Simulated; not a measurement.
# Cu2O2, r2SCAN: a self-consistent calculation at fixed positions

Program: an electronic-structure code (development build), plane waves with its own PAW datasets. The cell is a slab in vacuum. It was generated, and needn't be a real material.

## Input

Lengths are in Å, energies in eV and positions fractional. Keys for the starting density, mixing and convergence are left out.

```yaml
crystal:
  lattice:
    - [5.251315, 0.0, 0.0]
    - [0.374749, -2.832851, 0.0]
    - [0.0, 0.0, 18.68568353]
  atoms:
    - { symbol: Cu, position: [0.039394, 0.244571, 0.54510629] }
    - { symbol: Cu, position: [0.524272, 0.566511, 0.4609441] }
    - { symbol: O, position: [0.24738, 0.149571, 0.45489372] }
    - { symbol: O, position: [0.763973, 0.023992, 0.48042912] }
kpoints:
  mp_grid: { grid: [4, 6, 1], shift: [0.0, 0.0, 0.0] }
magnetization:
  spin_polarized: false
scf:
  occupations: { method: fermi_dirac }
  lower_state_search: "off"
hamiltonian:
  pseudopotentials: { kind: paw }
  xc: r2scan
efield:
  axis: 3
  dipole_correction: true
  amplitude: -0.115
basis:
  ecutwfc: 500
```

## Result

- Free energy: -14393.8294 eV per cell, -3598.4573 eV per atom (its zero depends on the PAW datasets)
- Energy extrapolated to zero smearing: -14393.8079 eV per cell
- Valence electrons: 50
- k-points at the start of the run: 14
- Spin: not polarised

Electrons near each atom are the smooth valence density's integral over a sphere (radii in Å: Cu 1.40, O 0.95). The spheres may overlap, only waves up to 11 Å⁻¹ are summed, and the values aren't ionic charges.

| Atom | Electrons |
|---|---|
| Cu 1 | 18.23 |
| Cu 2 | 18.78 |
| O 3 | 5.48 |
| O 4 | 5.56 |

Long-wave Fourier components of the smooth valence density, as its integral over the cell times exp(-iG·r), in electrons:

| h k l | d, Å | Re | Im |
|---|---|---|---|
| 0 0 1 | 18.686 | -48.0 | -1.76 |
| 0 0 2 | 9.343 | 42.3 | 3.42 |
| 0 0 3 | 6.229 | -33.7 | -4.88 |
| 1 0 0 | 5.206 | 0.38 | -1.64 |
| 1 0 1 | 5.015 | 0.70 | 9.83 |
| 1 0 -1 | 5.015 | -1.12 | -7.12 |
| 0 0 4 | 4.671 | 23.4 | 6.04 |
| 1 0 2 | 4.548 | -2.06 | -16.6 |
| 1 0 -2 | 4.548 | 1.49 | 15.5 |
| 1 0 3 | 3.994 | 3.56 | 21.3 |
| 1 0 -3 | 3.994 | -1.59 | -22.6 |
| 0 0 5 | 3.737 | -12.6 | -6.86 |
| 1 0 4 | 3.477 | -5.01 | -23.8 |
| 1 0 -4 | 3.477 | 1.52 | 27.6 |

This state isn't known to be the ground state.
